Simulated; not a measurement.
# Br4Cd2I2Pt, PBE: a self-consistent calculation at fixed positions

Program: an electronic-structure code (development build), plane waves with its own PAW datasets. The cell is a known structure type with other elements put in, at an estimated volume. It was generated, and needn't be a real material.

## Input

Lengths are in Å, energies in eV and positions fractional. Keys for the starting density, mixing and convergence are left out.

```yaml
crystal:
  lattice:
    - [-3.988432, 3.988432, 4.27915]
    - [3.988432, -3.988432, 4.27915]
    - [3.988432, 3.988432, -4.27915]
  atoms:
    - { symbol: Br, position: [0.2043, 0.2043, 0.4086] }
    - { symbol: Br, position: [0.2043, 0.7957, 0.0] }
    - { symbol: Br, position: [0.7957, 0.7957, 0.5914] }
    - { symbol: Br, position: [0.7957, 0.2043, 0.0] }
    - { symbol: Cd, position: [0.25, 0.75, 0.5] }
    - { symbol: Cd, position: [0.75, 0.25, 0.5] }
    - { symbol: I, position: [0.3473, 0.3473, 0.0] }
    - { symbol: I, position: [0.6527, 0.6527, 0.0] }
    - { symbol: Pt, position: [0.0, 0.0, 0.0] }
kpoints:
  mp_grid: { grid: [3, 3, 3], shift: [0.0, 0.0, 0.0] }
magnetization:
  spin_polarized: false
scf:
  occupations: { method: fermi_dirac }
  lower_state_search: "off"
hamiltonian:
  pseudopotentials: { kind: paw }
  xc: pbe
basis:
  ecutwfc: 420
```

## Result

- Free energy: -55190.5092 eV per cell, -6132.2788 eV per atom (its zero depends on the PAW datasets)
- Energy extrapolated to zero smearing: -55190.4443 eV per cell
- Valence electrons: 120
- k-points at the start of the run: 6
- Spin: not polarised

Electrons near each atom are the smooth valence density's integral over a sphere (radii in Å: Br 1.40, Cd 1.40, I 1.40, Pt 1.40). The spheres may overlap, only waves up to 11 Å⁻¹ are summed, and the values aren't ionic charges.

| Atom | Electrons |
|---|---|
| Br 1 | 6.20 |
| Br 2 | 6.20 |
| Br 3 | 6.20 |
| Br 4 | 6.20 |
| Cd 5 | 18.44 |
| Cd 6 | 18.44 |
| I 7 | 15.11 |
| I 8 | 15.11 |
| Pt 9 | 17.47 |

Long-wave Fourier components of the smooth valence density, as its integral over the cell times exp(-iG·r), in electrons:

| h k l | d, Å | Re | Im |
|---|---|---|---|
| 0 1 0 | 5.835 | 5.12 | 0.00 |
| 0 1 -1 | 5.835 | 5.12 | 0.00 |
| 1 0 0 | 5.835 | 5.12 | 0.00 |
| 1 0 -1 | 5.835 | 5.12 | 0.00 |
| 0 0 1 | 5.641 | 10.7 | 0.00 |
| 1 -1 0 | 5.641 | 10.7 | 0.00 |
| 1 1 -1 | 4.279 | -9.31 | 0.00 |
| 1 -1 1 | 3.988 | 54.9 | 0.00 |
| 1 -1 -1 | 3.988 | 54.9 | 0.00 |
| 0 2 -1 | 3.409 | 34.4 | 0.00 |
| 1 1 0 | 3.409 | 34.4 | 0.00 |
| 1 1 -2 | 3.409 | 34.4 | 0.00 |
| 2 0 -1 | 3.409 | 34.4 | 0.00 |
| 0 1 1 | 3.293 | -3.96 | 0.00 |

This state isn't known to be the ground state.
